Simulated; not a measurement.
# Sm2Ni4Si4, a composed functional: a self-consistent calculation at fixed positions

Program: an electronic-structure code (development build), plane waves with its own PAW datasets. The cell is a slab in vacuum. It was generated, and needn't be a real material.

## Input

Lengths are in Å, energies in eV and positions fractional. Keys for the starting density, mixing and convergence are left out.

```yaml
crystal:
  lattice:
    - [5.627463, 0.0, 0.0]
    - [-2.700059, 4.737813, 0.0]
    - [0.0, 0.0, 21.46908559]
  atoms:
    - { symbol: Sm, position: [0.34391, 0.39247, 0.46035106] }
    - { symbol: Sm, position: [0.806826, 0.90646, 0.58910138] }
    - { symbol: Ni, position: [0.335916, 0.84201, 0.39591812] }
    - { symbol: Ni, position: [0.790486, 0.375942, 0.51520954] }
    - { symbol: Ni, position: [0.895105, 0.380705, 0.41000353] }
    - { symbol: Ni, position: [0.299119, 0.829948, 0.53153718] }
    - { symbol: Si, position: [0.753191, 0.994193, 0.46814018] }
    - { symbol: Si, position: [0.190665, 0.511231, 0.60278349] }
    - { symbol: Si, position: [0.006817, 0.762905, 0.45865419] }
    - { symbol: Si, position: [0.481511, 0.194122, 0.60408188] }
kpoints:
  mp_grid: { grid: [4, 4, 1], shift: [0.5, 0.5, 0.0] }
magnetization:
  spin_polarized: false
scf:
  occupations: { method: gaussian, width: 0.2345 }
  lower_state_search: "off"
hamiltonian:
  pseudopotentials: { kind: paw }
  xc: { exchange: { rpw86: 0.42, pbe: 0.58 }, correlation: pbe }
efield:
  axis: 3
  dipole_correction: true
basis:
  ecutwfc: 420
```

## Result

- Free energy: -42499.5636 eV per cell, -4249.9564 eV per atom (its zero depends on the PAW datasets)
- Energy extrapolated to zero smearing: -42498.8748 eV per cell
- Valence electrons: 120
- k-points at the start of the run: 8
- Spin: not polarised

Electrons near each atom are the smooth valence density's integral over a sphere (radii in Å: Sm 1.40, Ni 1.38, Si 1.40). The spheres may overlap, only waves up to 11 Å⁻¹ are summed, and the values aren't ionic charges.

| Atom | Electrons |
|---|---|
| Sm 1 | 13.78 |
| Sm 2 | 13.77 |
| Ni 3 | 17.54 |
| Ni 4 | 18.03 |
| Ni 5 | 17.88 |
| Ni 6 | 18.07 |
| Si 7 | 3.83 |
| Si 8 | 3.23 |
| Si 9 | 4.23 |
| Si 10 | 3.13 |

Long-wave Fourier components of the smooth valence density, as its integral over the cell times exp(-iG·r), in electrons:

| h k l | d, Å | Re | Im |
|---|---|---|---|
| 0 0 1 | 21.469 | -107 | -7.81 |
| 0 0 2 | 10.735 | 73.7 | 12.6 |
| 0 0 3 | 7.156 | -33.4 | -12.0 |
| 0 0 4 | 5.367 | 0.06 | 5.20 |
| 1 0 0 | 4.889 | 2.12 | -2.66 |
| 1 -1 0 | 4.787 | -41.5 | 0.17 |
| 1 0 1 | 4.767 | -9.61 | 1.85 |
| 1 0 -1 | 4.767 | 6.20 | 2.20 |
| 0 1 0 | 4.738 | -4.99 | 4.75 |
| 1 -1 1 | 4.673 | 35.6 | 15.9 |
| 1 -1 -1 | 4.673 | 37.8 | -14.0 |
| 0 1 1 | 4.627 | 3.33 | 4.30 |
| 0 1 -1 | 4.627 | 8.65 | -10.4 |
| 1 0 2 | 4.449 | 13.1 | -0.13 |

This state isn't known to be the ground state.
